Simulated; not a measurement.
# O2LiCr, PBE0: a self-consistent calculation at fixed positions

Program: an electronic-structure code (development build), plane waves with its own PAW datasets. The cell matches entry 1532839 of the Crystallography Open Database, at 1.017 times its volume per atom.

## Input

Lengths are in Å, energies in eV and positions fractional. Keys for the starting density, mixing and convergence are left out.

```yaml
crystal:
  lattice:
    - [2.917157, 0.0, 0.0]
    - [-1.458579, 2.526333, 0.0]
    - [0.0, -1.684218, 4.837162]
  atoms:
    - { symbol: O, position: [0.2416, 0.4832, 0.7248] }
    - { symbol: O, position: [0.7584, 0.5168, 0.2752] }
    - { symbol: Li, position: [0.0, 0.0, 0.0] }
    - { symbol: Cr, position: [0.5, 0.0, 0.5], spin: 3.0 }
kpoints:
  mp_grid: { grid: [4, 5, 2], shift: [0, 0, 0] }
magnetization:
  spin_polarized: true
scf:
  occupations: { method: fermi_dirac }
hamiltonian:
  pseudopotentials: { kind: paw }
  xc: pbe0
basis:
  ecutwfc: 420
```

## Result

The hybrid ran on the mesh above. Its free energy and density were then corrected to a 7×7×4 mesh, by adding the change that a PBE run showed between the two meshes.

- Free energy: -4720.5250 eV per cell, -1180.1312 eV per atom (its zero depends on the PAW datasets)
- Valence electrons: 29
- Spin: collinear
- Total spin moment of the cell: about 3.0 μB

Electrons near each atom are the smooth valence density's integral over a sphere (radii in Å: O 0.95, Li 1.40, Cr 1.40). The spheres may overlap, only waves up to 11 Å⁻¹ are summed, and the values aren't ionic charges. The spin moments are the program's own, from other spheres that don't overlap.

| Atom | Electrons | Spin moment, μB |
|---|---|---|
| O 1 | 5.79 | 0.03 |
| O 2 | 5.79 | 0.03 |
| Li 3 | 3.23 | 0.00 |
| Cr 4 | 14.06 | 2.48 |

Long-wave Fourier components of the smooth valence density, as its integral over the cell times exp(-iG·r), in electrons:

| h k l | d, Å | Re | Im |
|---|---|---|---|
| 0 0 1 | 4.837 | -10.9 | 0.00 |
| 0 1 -1 | 2.489 | -6.01 | 0.00 |
| 1 0 0 | 2.489 | -6.01 | 0.00 |
| 1 -1 0 | 2.489 | -6.01 | 0.00 |
| 0 0 2 | 2.419 | 2.36 | 0.00 |
| 1 0 -1 | 2.386 | 1.99 | 0.00 |
| 0 1 0 | 2.386 | 1.99 | 0.00 |
| 1 -1 1 | 2.386 | 1.99 | 0.00 |
| 0 1 -2 | 2.073 | 14.7 | 0.00 |
| 1 0 1 | 2.073 | 14.7 | 0.00 |
| 1 -1 -1 | 2.073 | 14.7 | 0.00 |
| 0 1 1 | 1.905 | -3.36 | 0.00 |
| 1 0 -2 | 1.905 | -3.36 | 0.00 |
| 1 -1 2 | 1.905 | -3.36 | 0.00 |

This state isn't known to be the ground state. A hybrid can settle in a wrong state on a partly filled d or f shell, so these values are doubtful.
